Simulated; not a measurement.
# PbB6, a composed functional: a self-consistent calculation at fixed positions

Program: an electronic-structure code (development build), plane waves with its own PAW datasets. The cell is disordered. It was generated, and needn't be a real material.

## Input

Lengths are in Å, energies in eV and positions fractional. Keys for the starting density, mixing and convergence are left out.

```yaml
crystal:
  lattice:
    - [3.099982, -0.159746, -0.383169]
    - [0.10635, 5.254092, -0.057697]
    - [0.03335, 0.156001, 4.397569]
  atoms:
    - { symbol: Pb, position: [0.299893, 0.432703, 0.422075] }
    - { symbol: B, position: [0.057316, 0.875794, 0.657005] }
    - { symbol: B, position: [0.259772, 0.121939, 0.99681] }
    - { symbol: B, position: [0.955848, 0.800895, 0.142226] }
    - { symbol: B, position: [0.409435, 0.634971, 0.930988] }
    - { symbol: B, position: [0.520008, 0.95481, 0.384369] }
    - { symbol: B, position: [0.87328, 0.405479, 0.853087] }
kpoints:
  mp_grid: { grid: [6, 4, 4], shift: [0.5, 0.5, 0.0] }
magnetization:
  spin_polarized: false
scf:
  occupations: { method: cold, width: 0.1912 }
  lower_state_search: "off"
hamiltonian:
  pseudopotentials: { kind: paw }
  xc: { exchange: r2scan, correlation: pbe }
basis:
  ecutwfc: 500
```

## Result

- Free energy: -12847.8304 eV per cell, -1835.4043 eV per atom (its zero depends on the PAW datasets)
- Energy extrapolated to zero smearing: -12847.8299 eV per cell
- Valence electrons: 32
- k-points at the start of the run: 48
- Spin: not polarised

Electrons near each atom are the smooth valence density's integral over a sphere (radii in Å: Pb 1.40, B 1.15). The spheres may overlap, only waves up to 11 Å⁻¹ are summed, and the values aren't ionic charges.

| Atom | Electrons |
|---|---|
| Pb 1 | 12.30 |
| B 2 | 2.67 |
| B 3 | 2.62 |
| B 4 | 2.75 |
| B 5 | 2.87 |
| B 6 | 2.71 |
| B 7 | 2.72 |

Long-wave Fourier components of the smooth valence density, as its integral over the cell times exp(-iG·r), in electrons:

| h k l | d, Å | Re | Im |
|---|---|---|---|
| 0 1 0 | 5.252 | -7.27 | -1.31 |
| 0 0 1 | 4.369 | -5.12 | -3.38 |
| 0 1 1 | 3.395 | 3.81 | 4.15 |
| 0 1 -1 | 3.324 | 5.44 | 0.79 |
| 1 0 0 | 3.105 | -1.45 | -8.47 |
| 1 -1 0 | 2.705 | 4.32 | 3.60 |
| 1 0 -1 | 2.682 | 4.91 | 2.82 |
| 1 1 0 | 2.642 | -0.66 | 5.69 |
| 0 2 0 | 2.626 | 4.72 | 5.92 |
| 1 -1 -1 | 2.425 | -4.66 | -1.97 |
| 1 0 1 | 2.403 | -0.41 | 5.79 |
| 1 1 -1 | 2.354 | -2.84 | -7.26 |
| 0 2 1 | 2.272 | -2.20 | -6.32 |
| 0 2 -1 | 2.230 | -5.29 | -3.45 |

This state isn't known to be the ground state.
